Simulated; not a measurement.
# ZrTe4Ag2P2, PBE: a self-consistent calculation at fixed positions

Program: an electronic-structure code (development build), plane waves with its own PAW datasets. The cell is disordered. It was generated, and needn't be a real material.

## Input

Lengths are in Å, energies in eV and positions fractional. Keys for the starting density, mixing and convergence are left out.

```yaml
crystal:
  lattice:
    - [7.294251, 0.297732, -0.371747]
    - [0.235885, 5.88711, 0.588419]
    - [-0.3206, 1.28018, 6.890496]
  atoms:
    - { symbol: Zr, position: [0.250716, 0.832402, 0.887828] }
    - { symbol: Te, position: [0.1224, 0.664215, 0.425947] }
    - { symbol: Te, position: [0.556134, 0.549974, 0.305062] }
    - { symbol: Te, position: [0.145846, 0.266432, 0.120309] }
    - { symbol: Te, position: [0.474304, 0.004125, 0.464745] }
    - { symbol: Ag, position: [0.714463, 0.160453, 0.090225] }
    - { symbol: Ag, position: [0.876909, 0.252622, 0.65234] }
    - { symbol: P, position: [0.449578, 0.423919, 0.721895] }
    - { symbol: P, position: [0.8586, 0.68228, 0.045137] }
kpoints:
  mp_grid: { grid: [3, 3, 3], shift: [0.0, 0.0, 0.0] }
magnetization:
  spin_polarized: false
scf:
  occupations: { method: fermi_dirac }
  lower_state_search: "off"
hamiltonian:
  pseudopotentials: { kind: paw }
  xc: pbe
basis:
  ecutwfc: 420
```

## Result

- Free energy: -48790.7761 eV per cell, -5421.1973 eV per atom (its zero depends on the PAW datasets)
- Energy extrapolated to zero smearing: -48790.6450 eV per cell
- Valence electrons: 124
- k-points at the start of the run: 14
- Spin: not polarised

Electrons near each atom are the smooth valence density's integral over a sphere (radii in Å: Zr 1.40, Te 1.40, Ag 1.40, P 1.39). The spheres may overlap, only waves up to 11 Å⁻¹ are summed, and the values aren't ionic charges.

| Atom | Electrons |
|---|---|
| Zr 1 | 9.58 |
| Te 2 | 13.88 |
| Te 3 | 13.88 |
| Te 4 | 13.89 |
| Te 5 | 13.91 |
| Ag 6 | 17.79 |
| Ag 7 | 17.77 |
| P 8 | 3.95 |
| P 9 | 3.95 |

Long-wave Fourier components of the smooth valence density, as its integral over the cell times exp(-iG·r), in electrons:

| h k l | d, Å | Re | Im |
|---|---|---|---|
| 1 0 0 | 7.242 | -1.21 | 2.41 |
| 0 0 1 | 6.697 | -5.41 | -18.1 |
| 0 1 0 | 5.658 | 0.77 | -19.1 |
| 1 0 -1 | 5.222 | 7.53 | -8.21 |
| 0 1 1 | 5.100 | 9.65 | -5.47 |
| 1 1 0 | 4.702 | 18.1 | -5.07 |
| 1 0 1 | 4.660 | 5.70 | 15.8 |
| 1 -1 0 | 4.249 | -30.5 | 11.3 |
| 1 1 1 | 4.184 | 13.0 | 11.6 |
| 1 -1 -1 | 4.156 | 14.0 | 16.0 |
| 0 1 -1 | 3.818 | 2.90 | -19.1 |
| 2 0 0 | 3.621 | -2.03 | -12.8 |
| 1 1 -1 | 3.583 | -5.04 | -6.00 |
| 0 0 2 | 3.349 | 10.1 | -11.6 |

This state isn't known to be the ground state.
